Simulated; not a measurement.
# Pt4As8, a composed functional: a self-consistent calculation at fixed positions

Program: an electronic-structure code (development build), plane waves with its own PAW datasets. The cell is a slab in vacuum. It was generated, and needn't be a real material.

## Input

Lengths are in Å, energies in eV and positions fractional. Keys for the starting density, mixing and convergence are left out.

```yaml
crystal:
  lattice:
    - [5.839797, 0.0, 0.0]
    - [-0.102955, -6.259118, 0.0]
    - [0.0, 0.0, 19.166452]
  atoms:
    - { symbol: Pt, position: [0.969503, 0.871382, 0.315702] }
    - { symbol: Pt, position: [0.536789, 0.964035, 0.14415] }
    - { symbol: Pt, position: [0.001164, 0.470567, 0.151322] }
    - { symbol: Pt, position: [0.462073, 0.419503, 0.317218] }
    - { symbol: As, position: [0.380863, 0.331247, 0.095749] }
    - { symbol: As, position: [0.917336, 0.638606, 0.028594] }
    - { symbol: As, position: [0.625843, 0.057648, 0.263514] }
    - { symbol: As, position: [0.075698, 0.838763, 0.187451] }
    - { symbol: As, position: [0.594786, 0.593634, 0.187684] }
    - { symbol: As, position: [0.119069, 0.329734, 0.27109] }
    - { symbol: As, position: [0.390426, 0.858502, 0.020654] }
    - { symbol: As, position: [0.946467, 0.079789, 0.118696] }
kpoints:
  mp_grid: { grid: [3, 3, 1], shift: [0.5, 0.0, 0.0] }
magnetization:
  spin_polarized: false
scf:
  occupations: { method: fermi_dirac, width: 0.033 }
  lower_state_search: "off"
hamiltonian:
  pseudopotentials: { kind: paw }
  xc: { exchange: b88, correlation: pbe }
basis:
  ecutwfc: 420
```

## Result

- Free energy: -89182.0836 eV per cell, -7431.8403 eV per atom (its zero depends on the PAW datasets)
- Energy extrapolated to zero smearing: -89182.0671 eV per cell
- Valence electrons: 192
- k-points at the start of the run: 5
- Spin: not polarised

Electrons near each atom are the smooth valence density's integral over a sphere (radii in Å: Pt 1.40, As 1.40). The spheres may overlap, only waves up to 11 Å⁻¹ are summed, and the values aren't ionic charges.

| Atom | Electrons |
|---|---|
| Pt 1 | 16.73 |
| Pt 2 | 17.10 |
| Pt 3 | 17.11 |
| Pt 4 | 16.87 |
| As 5 | 13.81 |
| As 6 | 13.60 |
| As 7 | 13.92 |
| As 8 | 14.31 |
| As 9 | 13.90 |
| As 10 | 14.01 |
| As 11 | 13.61 |
| As 12 | 14.26 |

Long-wave Fourier components of the smooth valence density, as its integral over the cell times exp(-iG·r), in electrons:

| h k l | d, Å | Re | Im |
|---|---|---|---|
| 0 0 1 | 19.166 | 67.4 | -141 |
| 0 0 2 | 9.583 | -47.1 | -57.6 |
| 0 0 3 | 6.389 | -3.15 | -1.00 |
| 0 1 0 | 6.259 | 4.01 | 9.26 |
| 0 1 1 | 5.950 | 0.22 | 11.1 |
| 0 1 -1 | 5.950 | 5.93 | 17.1 |
| 1 0 0 | 5.839 | 5.77 | -2.01 |
| 1 0 1 | 5.586 | 3.59 | -8.37 |
| 1 0 -1 | 5.586 | 0.16 | 2.95 |
| 0 1 2 | 5.240 | 2.62 | 10.7 |
| 0 1 -2 | 5.240 | -5.37 | 18.2 |
| 1 0 2 | 4.986 | -2.27 | -10.9 |
| 1 0 -2 | 4.986 | -5.63 | -2.25 |
| 0 0 4 | 4.792 | -5.97 | -23.7 |

This state isn't known to be the ground state.
